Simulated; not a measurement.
# Ir8Ho4, a composed functional +U: a self-consistent calculation at fixed positions

Program: an electronic-structure code (development build), plane waves with its own PAW datasets. The cell is a slab in vacuum. It was generated, and needn't be a real material.

## Input

Lengths are in Å, energies in eV and positions fractional. Keys for the starting density, mixing and convergence are left out.

```yaml
crystal:
  lattice:
    - [5.315585, 0.0, 0.0]
    - [2.724583, -4.666697, 0.0]
    - [0.0, 0.0, 24.46703529]
  atoms:
    - { symbol: Ir, position: [0.669574, 0.69987, 0.36313111] }
    - { symbol: Ir, position: [0.008477, 0.038372, 0.53420097] }
    - { symbol: Ir, position: [0.231019, 0.642943, 0.34740621] }
    - { symbol: Ir, position: [0.59662, 0.965441, 0.5422619] }
    - { symbol: Ir, position: [0.720552, 0.206088, 0.36156194] }
    - { symbol: Ir, position: [0.059153, 0.495356, 0.53898584] }
    - { symbol: Ir, position: [0.848043, 0.867703, 0.45115793] }
    - { symbol: Ir, position: [0.185235, 0.167191, 0.62826477] }
    - { symbol: Ho, position: [0.178163, 0.161908, 0.42785832] }
    - { symbol: Ho, position: [0.57956, 0.475445, 0.59619869] }
    - { symbol: Ho, position: [0.527939, 0.484673, 0.47477632] }
    - { symbol: Ho, position: [0.896403, 0.838606, 0.65259379] }
kpoints:
  mp_grid: { grid: [4, 4, 1], shift: [0.0, 0.0, 0.0] }
magnetization:
  spin_polarized: false
scf:
  occupations: { method: fermi_dirac }
hamiltonian:
  pseudopotentials: { kind: paw }
  xc: { exchange: pbe, correlation: lyp }
  hubbard:
    projectors: all-electron-ortho-atomic
    sites:
      - { species: Ho, l: f, u_eff: 5.64 }
      - { species: Ir, l: d, u_eff: 3.13 }
efield:
  axis: 3
  dipole_correction: true
basis:
  ecutwfc: 420
```

## Result

- Free energy: -140574.3551 eV per cell, -11714.5296 eV per atom (its zero depends on the PAW datasets)
- Energy extrapolated to zero smearing: -140574.0245 eV per cell
- Valence electrons: 220
- k-points at the start of the run: 10
- Spin: not polarised

Electrons near each atom are the smooth valence density's integral over a sphere (radii in Å: Ir 1.40, Ho 1.40). The spheres may overlap, only waves up to 11 Å⁻¹ are summed, and the values aren't ionic charges.

| Atom | Electrons |
|---|---|
| Ir 1 | 15.98 |
| Ir 2 | 16.38 |
| Ir 3 | 15.85 |
| Ir 4 | 16.35 |
| Ir 5 | 16.01 |
| Ir 6 | 16.25 |
| Ir 7 | 16.19 |
| Ir 8 | 16.00 |
| Ho 9 | 18.92 |
| Ho 10 | 19.05 |
| Ho 11 | 19.01 |
| Ho 12 | 18.87 |

Eigenvalues of the Hubbard occupation matrices (for one spin):

- Ir 1 5d: 0.67 0.72 0.85 0.89 0.90
- Ir 2 5d: 0.71 0.76 0.80 0.88 0.88
- Ir 3 5d: 0.67 0.72 0.83 0.89 0.91
- Ir 4 5d: 0.72 0.74 0.83 0.86 0.88
- Ir 5 5d: 0.69 0.70 0.84 0.89 0.90
- Ir 6 5d: 0.73 0.74 0.82 0.87 0.89
- Ir 7 5d: 0.69 0.70 0.83 0.88 0.89
- Ir 8 5d: 0.78 0.79 0.85 0.86 0.88
- Ho 9 4f: 0.01 0.18 1.00 1.00 1.00 1.00 1.00
- Ho 10 4f: 0.01 0.22 1.00 1.00 1.00 1.00 1.00
- Ho 11 4f: 0.01 0.20 1.00 1.00 1.00 1.00 1.00
- Ho 12 4f: 0.01 0.30 1.00 1.00 1.00 1.00 1.00

Long-wave Fourier components of the smooth valence density, as its integral over the cell times exp(-iG·r), in electrons:

| h k l | d, Å | Re | Im |
|---|---|---|---|
| 0 0 1 | 24.467 | -177 | -3.85 |
| 0 0 2 | 12.233 | 77.6 | 2.21 |
| 0 0 3 | 8.156 | 11.1 | 4.91 |
| 0 0 4 | 6.117 | -41.8 | -11.8 |
| 0 0 5 | 4.893 | 17.9 | 12.4 |
| 0 1 0 | 4.667 | 4.02 | 3.36 |
| 1 1 0 | 4.647 | 11.2 | 9.03 |
| 1 0 0 | 4.590 | 10.0 | 18.2 |
| 0 1 1 | 4.584 | -0.10 | 10.6 |
| 0 1 -1 | 4.584 | -6.44 | -6.92 |
| 1 1 1 | 4.566 | -9.54 | -13.6 |
| 1 1 -1 | 4.566 | -6.04 | 5.26 |
| 1 0 1 | 4.512 | -5.95 | -2.15 |
| 1 0 -1 | 4.512 | -7.02 | -25.9 |

This state isn't known to be the ground state.
